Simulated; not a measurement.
# Al2P2, r2SCAN: a self-consistent calculation at fixed positions

Program: an electronic-structure code (development build), plane waves with its own PAW datasets. The cell is a slab in vacuum. It was generated, and needn't be a real material.

## Input

Lengths are in Å, energies in eV and positions fractional. Keys for the starting density, mixing and convergence are left out.

```yaml
crystal:
  lattice:
    - [3.961835, 0.0, 0.0]
    - [1.989643, 3.43208, 0.0]
    - [0.0, 0.0, 20.88786277]
  atoms:
    - { symbol: Al, position: [0.132224, 0.098681, 0.40693488] }
    - { symbol: Al, position: [0.529739, 0.454844, 0.55940161] }
    - { symbol: P, position: [0.509532, 0.493418, 0.43533572] }
    - { symbol: P, position: [0.802733, 0.810159, 0.59306512] }
kpoints:
  mp_grid: { grid: [5, 5, 1], shift: [0.5, 0.5, 0.0] }
magnetization:
  spin_polarized: false
scf:
  occupations: { method: fermi_dirac }
  lower_state_search: "off"
hamiltonian:
  pseudopotentials: { kind: paw }
  xc: r2scan
efield:
  axis: 3
  dipole_correction: true
basis:
  ecutwfc: 500
```

## Result

- Free energy: -2599.0772 eV per cell, -649.7693 eV per atom (its zero depends on the PAW datasets)
- Energy extrapolated to zero smearing: -2599.0645 eV per cell
- Valence electrons: 16
- k-points at the start of the run: 13
- Spin: not polarised

Electrons near each atom are the smooth valence density's integral over a sphere (radii in Å: Al 1.40, P 1.39). The spheres may overlap, only waves up to 11 Å⁻¹ are summed, and the values aren't ionic charges.

| Atom | Electrons |
|---|---|
| Al 1 | 2.16 |
| Al 2 | 2.14 |
| P 3 | 4.69 |
| P 4 | 4.52 |

Long-wave Fourier components of the smooth valence density, as its integral over the cell times exp(-iG·r), in electrons:

| h k l | d, Å | Re | Im |
|---|---|---|---|
| 0 0 1 | 20.888 | -13.7 | 0.28 |
| 0 0 2 | 10.444 | 7.88 | -0.34 |
| 0 0 3 | 6.963 | -1.24 | 0.04 |
| 0 0 4 | 5.222 | -3.72 | 0.52 |
| 0 0 5 | 4.178 | 5.80 | -1.07 |
| 0 0 6 | 3.481 | -5.36 | 1.33 |
| 1 1 0 | 3.435 | 1.33 | 0.91 |
| 0 1 0 | 3.432 | -1.66 | 1.55 |
| 1 0 0 | 3.428 | -1.89 | 2.03 |
| 1 1 1 | 3.390 | -2.54 | -2.44 |
| 1 1 -1 | 3.390 | -0.11 | 0.94 |
| 0 1 1 | 3.387 | 0.25 | -0.35 |
| 0 1 -1 | 3.387 | 2.93 | -2.16 |
| 1 0 1 | 3.382 | 0.35 | -0.81 |

This state isn't known to be the ground state.
